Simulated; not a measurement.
# S7PHg2, r2SCAN: a self-consistent calculation at fixed positions

Program: an electronic-structure code (development build), plane waves with its own PAW datasets. The cell is a crystal's, with a point defect. It was generated, and needn't be a real material.

## Input

Lengths are in Å, energies in eV and positions fractional. Keys for the starting density, mixing and convergence are left out.

```yaml
crystal:
  lattice:
    - [-0.024958, 5.762997, -0.03624]
    - [5.387219, -2.904814, 0.011906]
    - [1.928349, 0.040783, -7.769925]
  atoms:
    - { symbol: S, position: [0.784893, 0.051415, 0.768265] }
    - { symbol: S, position: [0.738753, 0.951358, 0.240857] }
    - { symbol: S, position: [0.622889, 0.513987, 0.642517] }
    - { symbol: S, position: [0.105583, 0.474331, 0.35396] }
    - { symbol: P, position: [0.922265, 0.830321, 0.701362] }
    - { symbol: Hg, position: [0.206803, 0.419304, 0.807035] }
    - { symbol: Hg, position: [0.798663, 0.583976, 0.199293] }
    - { symbol: S, position: [0.115245, 0.741157, 0.895752] }
    - { symbol: S, position: [0.376547, 0.253121, 0.110327] }
    - { symbol: S, position: [0.199731, 0.996904, 0.504113] }
kpoints:
  mp_grid: { grid: [4, 4, 3], shift: [0.0, 0.5, 0.5] }
magnetization:
  spin_polarized: false
scf:
  occupations: { method: fermi_dirac }
  lower_state_search: "off"
hamiltonian:
  pseudopotentials: { kind: paw }
  xc: r2scan
basis:
  ecutwfc: 500
```

## Result

- Free energy: -34751.7334 eV per cell, -3475.1733 eV per atom (its zero depends on the PAW datasets)
- Energy extrapolated to zero smearing: -34751.5903 eV per cell
- Valence electrons: 87
- k-points at the start of the run: 24
- Spin: not polarised

Electrons near each atom are the smooth valence density's integral over a sphere (radii in Å: S 1.32, P 1.39, Hg 1.40). The spheres may overlap, only waves up to 11 Å⁻¹ are summed, and the values aren't ionic charges.

| Atom | Electrons |
|---|---|
| S 1 | 5.43 |
| S 2 | 4.88 |
| S 3 | 5.42 |
| S 4 | 4.92 |
| P 5 | 5.82 |
| Hg 6 | 18.60 |
| Hg 7 | 18.59 |
| S 8 | 5.42 |
| S 9 | 4.97 |
| S 10 | 5.36 |

Long-wave Fourier components of the smooth valence density, as its integral over the cell times exp(-iG·r), in electrons:

| h k l | d, Å | Re | Im |
|---|---|---|---|
| 0 0 1 | 7.767 | 8.29 | 3.62 |
| 0 1 0 | 5.215 | -23.6 | 2.96 |
| 1 -1 0 | 5.069 | 12.7 | -3.18 |
| 1 0 0 | 5.019 | 14.8 | 0.31 |
| 0 1 1 | 4.915 | 0.53 | 0.57 |
| 1 0 1 | 4.484 | 24.1 | 0.95 |
| 1 -1 -1 | 4.468 | 23.3 | -1.32 |
| 1 -1 1 | 4.052 | -22.2 | 2.88 |
| 1 0 -1 | 3.990 | -21.0 | -2.78 |
| 0 1 -1 | 3.913 | -16.5 | -2.07 |
| 0 0 2 | 3.884 | -28.6 | -0.49 |
| 0 1 2 | 3.554 | 21.4 | -3.04 |
| 1 0 2 | 3.281 | 12.9 | -2.98 |
| 1 -1 -2 | 3.255 | 15.4 | 1.05 |

This state isn't known to be the ground state.
